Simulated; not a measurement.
# Zn4F8, a composed functional: a self-consistent calculation at fixed positions

Program: an electronic-structure code (development build), plane waves with its own PAW datasets. The cell is disordered. It was generated, and needn't be a real material.

## Input

Lengths are in Å, energies in eV and positions fractional. Keys for the starting density, mixing and convergence are left out.

```yaml
crystal:
  lattice:
    - [5.129235, -1.342998, 0.569988]
    - [-0.252471, 5.847866, 1.035579]
    - [1.228103, -0.040145, 5.367261]
  atoms:
    - { symbol: Zn, position: [0.876714, 0.602538, 0.211681] }
    - { symbol: Zn, position: [0.486871, 0.814907, 0.063027] }
    - { symbol: Zn, position: [0.665337, 0.332598, 0.802214] }
    - { symbol: Zn, position: [0.441162, 0.120512, 0.434021] }
    - { symbol: F, position: [0.89002, 0.129583, 0.071993] }
    - { symbol: F, position: [0.974003, 0.096358, 0.713308] }
    - { symbol: F, position: [0.616675, 0.706289, 0.604889] }
    - { symbol: F, position: [0.93239, 0.215068, 0.385613] }
    - { symbol: F, position: [0.246503, 0.7248, 0.756265] }
    - { symbol: F, position: [0.89478, 0.754248, 0.765094] }
    - { symbol: F, position: [0.18403, 0.000686, 0.915315] }
    - { symbol: F, position: [0.232636, 0.450867, 0.431444] }
kpoints:
  mp_grid: { grid: [4, 3, 4], shift: [0.5, 0.0, 0.0] }
magnetization:
  spin_polarized: false
scf:
  occupations: { method: fermi_dirac }
  lower_state_search: "off"
hamiltonian:
  pseudopotentials: { kind: paw }
  xc: { exchange: { rpbe: 0.7, b88: 0.3 }, correlation: vwn5 }
basis:
  ecutwfc: 420
```

## Result

- Free energy: -19976.0524 eV per cell, -1664.6710 eV per atom (its zero depends on the PAW datasets)
- Energy extrapolated to zero smearing: -19975.9407 eV per cell
- Valence electrons: 104
- k-points at the start of the run: 24
- Spin: not polarised

Electrons near each atom are the smooth valence density's integral over a sphere (radii in Å: Zn 1.40, F 0.96). The spheres may overlap, only waves up to 11 Å⁻¹ are summed, and the values aren't ionic charges.

| Atom | Electrons |
|---|---|
| Zn 1 | 10.67 |
| Zn 2 | 10.68 |
| Zn 3 | 10.64 |
| Zn 4 | 10.68 |
| F 5 | 6.58 |
| F 6 | 6.61 |
| F 7 | 6.59 |
| F 8 | 6.57 |
| F 9 | 6.60 |
| F 10 | 6.61 |
| F 11 | 6.64 |
| F 12 | 6.61 |

Long-wave Fourier components of the smooth valence density, as its integral over the cell times exp(-iG·r), in electrons:

| h k l | d, Å | Re | Im |
|---|---|---|---|
| 0 1 0 | 5.522 | 7.10 | 2.00 |
| 0 0 1 | 5.032 | 0.63 | 8.27 |
| 1 0 0 | 4.749 | 3.43 | 8.45 |
| 1 -1 0 | 4.422 | -4.65 | -1.72 |
| 1 0 1 | 4.385 | 3.42 | 5.10 |
| 0 1 1 | 4.329 | 2.55 | 16.7 |
| 1 -1 1 | 3.587 | 3.06 | 3.96 |
| 0 1 -1 | 3.311 | 11.9 | 6.56 |
| 1 1 1 | 3.299 | 11.1 | 11.6 |
| 1 1 0 | 3.114 | 2.95 | -12.7 |
| 1 -1 -1 | 3.108 | -11.9 | -8.88 |
| 1 0 -1 | 2.940 | 3.55 | 5.25 |
| 1 -2 0 | 2.845 | 2.59 | 1.84 |
| 0 2 0 | 2.761 | -15.0 | -16.3 |

This state isn't known to be the ground state.
